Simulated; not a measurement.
# NdH4, a composed functional: a self-consistent calculation at fixed positions

Program: an electronic-structure code (development build), plane waves with its own PAW datasets. The system is an isolated atom, molecule or cluster in a periodic box.

## Input

Lengths are in Å, energies in eV and positions fractional. Keys for the starting density, mixing and convergence are left out.

```yaml
crystal:
  lattice:
    - [10.148434, 0.0, 0.0]
    - [0.0, 10.148434, 0.0]
    - [0.0, 0.0, 10.148434]
  atoms:
    - { symbol: Nd, position: [0.5, 0.5, 0.5] }
    - { symbol: H, position: [0.624566573, 0.624566573, 0.624566573] }
    - { symbol: H, position: [0.624566573, 0.375433427, 0.375433427] }
    - { symbol: H, position: [0.375433427, 0.624566573, 0.375433427] }
    - { symbol: H, position: [0.375433427, 0.375433427, 0.624566573] }
kpoints:
  mp_grid: { grid: [1, 1, 1], shift: [0.0, 0.0, 0.0] }
magnetization:
  spin_polarized: false
scf:
  occupations: { method: gaussian, width: 0.0708 }
hamiltonian:
  pseudopotentials: { kind: paw }
  xc: { exchange: r2scan, correlation: pbe }
basis:
  ecutwfc: 500
```

## Result

- Free energy: -7401.0238 eV per cell, -1480.2048 eV per atom (its zero depends on the PAW datasets)
- Energy extrapolated to zero smearing: -7400.9839 eV per cell
- Valence electrons: 18
- k-points at the start of the run: 1 (the crystal's symmetry wasn't imposed)
- Spin: not polarised

Electrons near each atom are the smooth valence density's integral over a sphere (radii in Å: Nd 1.40, H 0.66). The spheres may overlap, only waves up to 11 Å⁻¹ are summed, and the values aren't ionic charges.

| Atom | Electrons |
|---|---|
| Nd 1 | 11.37 |
| H 2 | 0.61 |
| H 3 | 0.61 |
| H 4 | 0.61 |
| H 5 | 0.61 |

Long-wave Fourier components of the smooth valence density, as its integral over the cell times exp(-iG·r), in electrons:

| h k l | d, Å | Re | Im |
|---|---|---|---|
| 0 0 1 | 10.148 | -15.5 | 0.00 |
| 0 1 0 | 10.148 | -15.5 | 0.00 |
| 1 0 0 | 10.148 | -15.5 | 0.00 |
| 0 1 1 | 7.176 | 13.6 | 0.00 |
| 0 1 -1 | 7.176 | 13.6 | 0.00 |
| 1 0 1 | 7.176 | 13.6 | 0.00 |
| 1 0 -1 | 7.176 | 13.6 | 0.00 |
| 1 1 0 | 7.176 | 13.6 | 0.00 |
| 1 -1 0 | 7.176 | 13.6 | 0.00 |
| 1 1 1 | 5.859 | -12.2 | -1.63 |
| 1 1 -1 | 5.859 | -12.2 | 1.63 |
| 1 -1 1 | 5.859 | -12.2 | 1.63 |
| 1 -1 -1 | 5.859 | -12.2 | -1.63 |
| 0 0 2 | 5.074 | 10.0 | 0.00 |

This state isn't known to be the ground state.
